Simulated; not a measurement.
# Pb6Lu4Au4In2, a composed functional: a self-consistent calculation at fixed positions

Program: an electronic-structure code (development build), plane waves with its own PAW datasets. The cell is a stack of two films. It was generated, and needn't be a real material.

## Input

Lengths are in Å, energies in eV and positions fractional. Keys for the starting density, mixing and convergence are left out.

```yaml
crystal:
  lattice:
    - [4.750177, 0.03387, 0.056917]
    - [-0.03387, -4.805693, -0.042698]
    - [0.199868, 0.149937, 17.298752]
  atoms:
    - { symbol: Pb, position: [0.765974, 0.278286, 0.204683] }
    - { symbol: Pb, position: [0.808226, 0.298532, 0.487736] }
    - { symbol: Pb, position: [0.301297, 0.294573, 0.058714] }
    - { symbol: Pb, position: [0.336772, 0.30581, 0.357714] }
    - { symbol: Pb, position: [0.299232, 0.790195, 0.210172] }
    - { symbol: Pb, position: [0.31993, 0.744575, 0.48501] }
    - { symbol: Lu, position: [0.841638, 0.765554, 0.066654] }
    - { symbol: Lu, position: [0.792337, 0.761189, 0.363107] }
    - { symbol: Au, position: [0.531804, 0.138766, 0.719544] }
    - { symbol: Au, position: [0.133057, 0.6734, 0.924042] }
    - { symbol: Au, position: [0.109748, 0.630526, 0.713786] }
    - { symbol: Au, position: [0.573387, 0.175647, 0.926365] }
    - { symbol: In, position: [0.116993, 0.177046, 0.615744] }
    - { symbol: In, position: [0.60746, 0.627431, 0.820962] }
    - { symbol: Lu, position: [0.588694, 0.681781, 0.624192] }
    - { symbol: Lu, position: [0.079392, 0.155592, 0.817955] }
kpoints:
  mp_grid: { grid: [4, 4, 1], shift: [0.0, 0.5, 0.0] }
magnetization:
  spin_polarized: false
scf:
  occupations: { method: fermi_dirac, width: 0.0424 }
  lower_state_search: "off"
hamiltonian:
  pseudopotentials: { kind: paw }
  xc: { exchange: r2scan, correlation: pbe }
basis:
  ecutwfc: 500
```

## Result

- Free energy: -194353.9352 eV per cell, -12147.1210 eV per atom (its zero depends on the PAW datasets)
- Energy extrapolated to zero smearing: -194353.9169 eV per cell
- Valence electrons: 286
- k-points at the start of the run: 8
- Spin: not polarised

Electrons near each atom are the smooth valence density's integral over a sphere (radii in Å: Pb 1.40, Lu 1.40, Au 1.40, In 1.40). The spheres may overlap, only waves up to 11 Å⁻¹ are summed, and the values aren't ionic charges.

| Atom | Electrons |
|---|---|
| Pb 1 | 12.03 |
| Pb 2 | 12.19 |
| Pb 3 | 12.11 |
| Pb 4 | 12.11 |
| Pb 5 | 12.03 |
| Pb 6 | 12.23 |
| Lu 7 | 22.70 |
| Lu 8 | 22.77 |
| Au 9 | 18.05 |
| Au 10 | 17.87 |
| Au 11 | 18.02 |
| Au 12 | 17.87 |
| In 13 | 11.57 |
| In 14 | 11.46 |
| Lu 15 | 22.99 |
| Lu 16 | 22.86 |

Long-wave Fourier components of the smooth valence density, as its integral over the cell times exp(-iG·r), in electrons:

| h k l | d, Å | Re | Im |
|---|---|---|---|
| 0 0 1 | 17.293 | 4.85 | 40.2 |
| 0 0 2 | 8.647 | -10.7 | 6.93 |
| 0 0 3 | 5.764 | 16.7 | -16.0 |
| 0 1 0 | 4.805 | -6.28 | 21.1 |
| 1 0 0 | 4.749 | -1.36 | 8.43 |
| 0 1 -1 | 4.650 | -6.16 | -11.9 |
| 0 1 1 | 4.609 | 24.2 | -8.06 |
| 1 0 1 | 4.607 | 36.1 | -10.9 |
| 1 0 -1 | 4.552 | -5.15 | -3.57 |
| 0 0 4 | 4.323 | -24.8 | 2.37 |
| 0 1 -2 | 4.231 | -20.7 | 6.03 |
| 1 0 2 | 4.204 | 4.98 | 19.0 |
| 0 1 2 | 4.169 | 7.33 | 17.5 |
| 1 0 -2 | 4.122 | -2.53 | -1.50 |

This state isn't known to be the ground state.
